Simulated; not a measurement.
# GaRh, PBEsol: a self-consistent calculation at fixed positions

Program: an electronic-structure code (development build), plane waves with its own PAW datasets. The cell matches entry 1540930 of the Crystallography Open Database, at 1.027 times its volume per atom.

## Input

Lengths are in Å, energies in eV and positions fractional. Keys for the starting density, mixing and convergence are left out.

```yaml
crystal:
  lattice:
    - [3.030432, 0.0, 0.0]
    - [0.0, 3.030432, 0.0]
    - [0.0, 0.0, 3.030432]
  atoms:
    - { symbol: Ga, position: [0.0, 0.0, 0.0] }
    - { symbol: Rh, position: [0.5, 0.5, 0.5] }
kpoints:
  mp_grid: { grid: [6, 6, 6], shift: [0.0, 0.0, 0.0] }
magnetization:
  spin_polarized: false
scf:
  occupations: { method: fermi_dirac }
  lower_state_search: "off"
hamiltonian:
  pseudopotentials: { kind: paw }
  xc: pbesol
basis:
  ecutwfc: 420
```

## Result

- Free energy: -10083.3543 eV per cell, -5041.6772 eV per atom (its zero depends on the PAW datasets)
- Energy extrapolated to zero smearing: -10083.3423 eV per cell
- Valence electrons: 30
- k-points at the start of the run: 20
- Spin: not polarised

Electrons near each atom are the smooth valence density's integral over a sphere (radii in Å: Ga 1.40, Rh 1.40). The spheres may overlap, only waves up to 11 Å⁻¹ are summed, and the values aren't ionic charges.

| Atom | Electrons |
|---|---|
| Ga 1 | 12.33 |
| Rh 2 | 16.48 |

Long-wave Fourier components of the smooth valence density, as its integral over the cell times exp(-iG·r), in electrons:

| h k l | d, Å | Re | Im |
|---|---|---|---|
| 0 0 1 | 3.030 | -1.70 | 0.00 |
| 0 1 0 | 3.030 | -1.70 | 0.00 |
| 1 0 0 | 3.030 | -1.70 | 0.00 |
| 0 1 1 | 2.143 | 14.6 | 0.00 |
| 0 1 -1 | 2.143 | 14.6 | 0.00 |
| 1 0 1 | 2.143 | 14.6 | 0.00 |
| 1 0 -1 | 2.143 | 14.6 | 0.00 |
| 1 1 0 | 2.143 | 14.6 | 0.00 |
| 1 -1 0 | 2.143 | 14.6 | 0.00 |
| 1 1 1 | 1.750 | 0.91 | 0.00 |
| 1 1 -1 | 1.750 | 0.91 | 0.00 |
| 1 -1 1 | 1.750 | 0.91 | 0.00 |
| 1 -1 -1 | 1.750 | 0.91 | 0.00 |
| 0 0 2 | 1.515 | 9.30 | 0.00 |

This state isn't known to be the ground state.
